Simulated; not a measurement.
# Ag6Se4Rb2, r2SCAN: a self-consistent calculation at fixed positions

Program: an electronic-structure code (development build), plane waves with its own PAW datasets. The cell matches entry 1510035 of the Crystallography Open Database, at 1.036 times its volume per atom.

## Input

Lengths are in Å, energies in eV and positions fractional. Keys for the starting density, mixing and convergence are left out.

```yaml
crystal:
  lattice:
    - [0.0, 4.458622, 0.0]
    - [8.42454, -2.229311, 0.0]
    - [3.632001, 0.0, -8.188355]
  atoms:
    - { symbol: Ag, position: [0.0568, 0.1136, 0.601] }
    - { symbol: Ag, position: [0.9432, 0.8864, 0.399] }
    - { symbol: Se, position: [0.5192, 0.0384, 0.7801] }
    - { symbol: Se, position: [0.4808, 0.9616, 0.2199] }
    - { symbol: Ag, position: [0.5922, 0.1844, 0.3559] }
    - { symbol: Ag, position: [0.4078, 0.8156, 0.6441] }
    - { symbol: Ag, position: [0.6891, 0.3782, 0.5587] }
    - { symbol: Ag, position: [0.3109, 0.6218, 0.4413] }
    - { symbol: Se, position: [0.1993, 0.3986, 0.3029] }
    - { symbol: Se, position: [0.8007, 0.6014, 0.6971] }
    - { symbol: Rb, position: [0.1358, 0.2716, 0.9531] }
    - { symbol: Rb, position: [0.8642, 0.7284, 0.0469] }
kpoints:
  mp_grid: { grid: [4, 3, 3], shift: [0.0, 0.0, 0.5] }
magnetization:
  spin_polarized: false
scf:
  occupations: { method: methfessel_paxton, width: 0.2683 }
  lower_state_search: "off"
hamiltonian:
  pseudopotentials: { kind: paw }
  xc: r2scan
basis:
  ecutwfc: 500
```

## Result

- Free energy: -74098.3648 eV per cell, -6174.8637 eV per atom (its zero depends on the PAW datasets)
- Energy extrapolated to zero smearing: -74098.3681 eV per cell
- Valence electrons: 196
- k-points at the start of the run: 19
- Spin: not polarised

Electrons near each atom are the smooth valence density's integral over a sphere (radii in Å: Ag 1.40, Se 1.40, Rb 1.40). The spheres may overlap, only waves up to 11 Å⁻¹ are summed, and the values aren't ionic charges.

| Atom | Electrons |
|---|---|
| Ag 1 | 18.04 |
| Ag 2 | 18.04 |
| Se 3 | 15.05 |
| Se 4 | 15.05 |
| Ag 5 | 18.01 |
| Ag 6 | 18.01 |
| Ag 7 | 18.03 |
| Ag 8 | 18.03 |
| Se 9 | 15.00 |
| Se 10 | 15.00 |
| Rb 11 | 7.46 |
| Rb 12 | 7.46 |

Long-wave Fourier components of the smooth valence density, as its integral over the cell times exp(-iG·r), in electrons:

| h k l | d, Å | Re | Im |
|---|---|---|---|
| 0 0 1 | 8.188 | -73.3 | 0.00 |
| 0 1 0 | 7.701 | 18.4 | 0.00 |
| 0 1 1 | 7.271 | -3.43 | 0.00 |
| 0 1 -1 | 4.733 | 12.6 | 0.00 |
| 0 1 2 | 4.437 | -8.59 | 0.00 |
| 1 0 0 | 4.283 | -18.5 | 0.00 |
| 1 -1 0 | 4.283 | -18.5 | 0.00 |
| 0 2 1 | 4.202 | 23.1 | 0.00 |
| 0 0 2 | 4.094 | -10.8 | 0.00 |
| 1 0 1 | 3.984 | -11.5 | 0.00 |
| 1 -1 -1 | 3.984 | -11.5 | 0.00 |
| 0 2 0 | 3.850 | 4.68 | 0.00 |
| 0 2 2 | 3.635 | -26.4 | 0.00 |
| 1 0 -1 | 3.631 | 16.4 | 0.00 |

This state isn't known to be the ground state.
